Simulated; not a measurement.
# Si2As2Ta2, a composed functional: a self-consistent calculation at fixed positions

Program: an electronic-structure code (development build), plane waves with its own PAW datasets. The cell matches entry 9008349 of the Crystallography Open Database, at 1.014 times its volume per atom.

## Input

Lengths are in Å, energies in eV and positions fractional. Keys for the starting density, mixing and convergence are left out.

```yaml
crystal:
  lattice:
    - [3.514877, 0.0, 0.0]
    - [0.0, 3.514877, 0.0]
    - [0.0, 0.0, 7.892652]
  atoms:
    - { symbol: Si, position: [0.0, 0.0, 0.0] }
    - { symbol: Si, position: [0.5, 0.5, 0.0] }
    - { symbol: As, position: [0.5, 0.0, 0.609] }
    - { symbol: As, position: [0.0, 0.5, 0.391] }
    - { symbol: Ta, position: [0.5, 0.0, 0.256] }
    - { symbol: Ta, position: [0.0, 0.5, 0.744] }
kpoints:
  mp_grid: { grid: [5, 5, 3], shift: [0.0, 0.0, 0.0] }
magnetization:
  spin_polarized: false
scf:
  occupations: { method: fermi_dirac }
  lower_state_search: "off"
hamiltonian:
  pseudopotentials: { kind: paw }
  xc:
    exchange: { pbe: { weight: 1.0, kappa: 1.093, mu: 0.251 } }
    correlation: { pbe: { weight: 1.0, beta: 0.0741 } }
basis:
  ecutwfc: 420
```

## Result

- Free energy: -30995.2416 eV per cell, -5165.8736 eV per atom (its zero depends on the PAW datasets)
- Energy extrapolated to zero smearing: -30995.2229 eV per cell
- Valence electrons: 64
- k-points at the start of the run: 12
- Spin: not polarised

Electrons near each atom are the smooth valence density's integral over a sphere (radii in Å: Si 1.40, As 1.40, Ta 1.40). The spheres may overlap, only waves up to 11 Å⁻¹ are summed, and the values aren't ionic charges.

| Atom | Electrons |
|---|---|
| Si 1 | 3.80 |
| Si 2 | 3.80 |
| As 3 | 14.30 |
| As 4 | 14.30 |
| Ta 5 | 11.29 |
| Ta 6 | 11.29 |

Long-wave Fourier components of the smooth valence density, as its integral over the cell times exp(-iG·r), in electrons:

| h k l | d, Å | Re | Im |
|---|---|---|---|
| 0 0 1 | 7.893 | -15.9 | 0.00 |
| 0 0 2 | 3.946 | -8.52 | 0.00 |
| 0 1 1 | 3.211 | 0.00 | -0.89 |
| 0 1 -1 | 3.211 | 0.00 | 0.89 |
| 1 0 1 | 3.211 | 0.00 | 0.89 |
| 1 0 -1 | 3.211 | 0.00 | -0.89 |
| 0 0 3 | 2.631 | 11.0 | 0.00 |
| 0 1 2 | 2.625 | 0.00 | -17.2 |
| 0 1 -2 | 2.625 | 0.00 | 17.2 |
| 1 0 2 | 2.625 | 0.00 | 17.2 |
| 1 0 -2 | 2.625 | 0.00 | -17.2 |
| 1 1 0 | 2.485 | -26.6 | 0.00 |
| 1 -1 0 | 2.485 | -26.6 | 0.00 |
| 1 1 1 | 2.371 | 14.2 | 0.00 |

This state isn't known to be the ground state.
